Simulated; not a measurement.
# NOC6H15, r2SCAN: a self-consistent calculation at fixed positions

Program: an electronic-structure code (development build), plane waves with its own PAW datasets. The system is an isolated atom, molecule or cluster in a periodic box.

## Input

Lengths are in Å, energies in eV and positions fractional. Keys for the starting density, mixing and convergence are left out.

```yaml
crystal:
  lattice:
    - [13.480522, 0.0, 0.0]
    - [0.0, 14.135562, 0.0]
    - [0.0, 0.0, 13.478881]
  atoms:
    - { symbol: "N", position: [0.461377203, 0.368616317, 0.383655761] }
    - { symbol: O, position: [0.538838167, 0.423396475, 0.349628829] }
    - { symbol: C, position: [0.617372621, 0.374143527, 0.407381456] }
    - { symbol: C, position: [0.390854167, 0.432478872, 0.422363185] }
    - { symbol: C, position: [0.422563623, 0.455812712, 0.528886591] }
    - { symbol: C, position: [0.476558148, 0.546009857, 0.531323573] }
    - { symbol: C, position: [0.530310648, 0.561582708, 0.621360131] }
    - { symbol: C, position: [0.396213137, 0.638913794, 0.519910327] }
    - { symbol: H, position: [0.429254508, 0.339364171, 0.315722306] }
    - { symbol: H, position: [0.597005742, 0.380342835, 0.488871576] }
    - { symbol: H, position: [0.684316121, 0.418341532, 0.393023955] }
    - { symbol: H, position: [0.630872228, 0.301055127, 0.382805222] }
    - { symbol: H, position: [0.378144393, 0.493344986, 0.379061422] }
    - { symbol: H, position: [0.315683879, 0.401520415, 0.432350045] }
    - { symbol: H, position: [0.360993077, 0.46144738, 0.567312605] }
    - { symbol: H, position: [0.469340487, 0.400063057, 0.560317704] }
    - { symbol: H, position: [0.524585889, 0.554224422, 0.467956552] }
    - { symbol: H, position: [0.484243995, 0.534210328, 0.684277694] }
    - { symbol: H, position: [0.554608856, 0.636444533, 0.628492766] }
    - { symbol: H, position: [0.592465489, 0.524808688, 0.615602459] }
    - { symbol: H, position: [0.359554262, 0.648079975, 0.594863168] }
    - { symbol: H, position: [0.435516622, 0.698944873, 0.497622547] }
    - { symbol: H, position: [0.346181358, 0.614650883, 0.473350732] }
kpoints:
  mp_grid: { grid: [1, 1, 1], shift: [0.0, 0.0, 0.0] }
magnetization:
  spin_polarized: false
scf:
  occupations: { method: fixed }
  lower_state_search: "off"
hamiltonian:
  pseudopotentials: { kind: paw }
  xc: r2scan
basis:
  ecutwfc: 500
```

## Result

- Free energy: -2701.0675 eV per cell, -117.4377 eV per atom (its zero depends on the PAW datasets)
- Valence electrons: 50
- k-points at the start of the run: 1
- Spin: not polarised

Electrons near each atom are the smooth valence density's integral over a sphere (radii in Å: N 1.02, O 0.95, C 1.06, H 0.66). The spheres may overlap, only waves up to 11 Å⁻¹ are summed, and the values aren't ionic charges.

| Atom | Electrons |
|---|---|
| N 1 | 5.62 |
| O 2 | 5.95 |
| C 3 | 4.54 |
| C 4 | 4.88 |
| C 5 | 4.89 |
| C 6 | 4.76 |
| C 7 | 4.86 |
| C 8 | 4.59 |
| H 9 | 0.86 |
| H 10 | 0.84 |
| H 11 | 0.86 |
| H 12 | 0.87 |
| H 13 | 0.94 |
| H 14 | 0.87 |
| H 15 | 1.04 |
| H 16 | 0.88 |
| H 17 | 0.91 |
| H 18 | 0.85 |
| H 19 | 0.86 |
| H 20 | 1.03 |
| H 21 | 0.83 |
| H 22 | 0.94 |
| H 23 | 1.03 |

Long-wave Fourier components of the smooth valence density, as its integral over the cell times exp(-iG·r), in electrons:

| h k l | d, Å | Re | Im |
|---|---|---|---|
| 0 1 0 | 14.136 | -39.5 | -6.68 |
| 1 0 0 | 13.480 | -41.8 | -5.38 |
| 0 0 1 | 13.479 | -39.9 | -7.47 |
| 1 1 0 | 9.755 | 36.5 | 9.76 |
| 1 -1 0 | 9.755 | 30.1 | -0.98 |
| 0 1 1 | 9.755 | 20.7 | 8.91 |
| 0 1 -1 | 9.755 | 42.3 | -0.98 |
| 1 0 1 | 9.532 | 34.0 | 11.5 |
| 1 0 -1 | 9.532 | 32.1 | -0.06 |
| 1 1 1 | 7.903 | -20.5 | -12.2 |
| 1 1 -1 | 7.903 | -38.0 | -3.24 |
| 1 -1 1 | 7.903 | -32.9 | -4.47 |
| 1 -1 -1 | 7.903 | -13.7 | 1.33 |
| 0 2 0 | 7.068 | 16.5 | 10.1 |

This state isn't known to be the ground state.
